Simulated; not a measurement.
# F3La, r2SCAN: a self-consistent calculation at fixed positions

Program: an electronic-structure code (development build), plane waves with its own PAW datasets. The cell is strained, with displaced atoms. It was generated, and needn't be a real material.

## Input

Lengths are in Å, energies in eV and positions fractional. Keys for the starting density, mixing and convergence are left out.

```yaml
crystal:
  lattice:
    - [0.003059, 3.731926, 0.026146]
    - [3.944856, 0.003059, -0.037212]
    - [2.006421, 1.844684, -3.36605]
  atoms:
    - { symbol: F, position: [0.241609, 0.780277, 0.536742] }
    - { symbol: F, position: [0.749658, 0.273101, 0.463429] }
    - { symbol: La, position: [0.119728, 0.0627, 0.901859] }
    - { symbol: F, position: [0.540403, 0.48236, 0.002418] }
kpoints:
  mp_grid: { grid: [6, 5, 5], shift: [0.0, 0.5, 0.0] }
magnetization:
  spin_polarized: false
scf:
  occupations: { method: fermi_dirac, width: 0.0308 }
  lower_state_search: "off"
hamiltonian:
  pseudopotentials: { kind: paw }
  xc: r2scan
basis:
  ecutwfc: 500
```

## Result

- Free energy: -8701.9007 eV per cell, -2175.4752 eV per atom (its zero depends on the PAW datasets)
- Energy extrapolated to zero smearing: -8701.9007 eV per cell
- Valence electrons: 32
- k-points at the start of the run: 76
- Spin: not polarised

Electrons near each atom are the smooth valence density's integral over a sphere (radii in Å: F 0.96, La 1.40). The spheres may overlap, only waves up to 11 Å⁻¹ are summed, and the values aren't ionic charges.

| Atom | Electrons |
|---|---|
| F 1 | 6.80 |
| F 2 | 6.81 |
| La 3 | 8.17 |
| F 4 | 6.75 |

Long-wave Fourier components of the smooth valence density, as its integral over the cell times exp(-iG·r), in electrons:

| h k l | d, Å | Re | Im |
|---|---|---|---|
| 0 1 1 | 3.430 | -4.06 | 0.98 |
| 0 1 0 | 3.374 | -1.18 | -2.52 |
| 0 0 1 | 3.360 | -1.63 | 2.70 |
| 1 0 0 | 3.282 | -1.98 | -1.68 |
| 1 0 1 | 3.243 | 1.24 | 0.97 |
| 1 1 1 | 2.713 | -1.98 | -1.08 |
| 1 -1 0 | 2.708 | -2.18 | -5.06 |
| 1 -1 -1 | 2.133 | 13.2 | -1.34 |
| 1 1 2 | 2.114 | 13.6 | -1.68 |
| 1 1 0 | 2.108 | 13.4 | -3.37 |
| 1 -1 1 | 2.085 | 13.7 | 0.45 |
| 0 2 1 | 1.972 | 12.4 | -1.94 |
| 0 1 2 | 1.964 | 0.60 | 0.04 |
| 1 0 -1 | 1.932 | -5.38 | -0.40 |

This state isn't known to be the ground state.
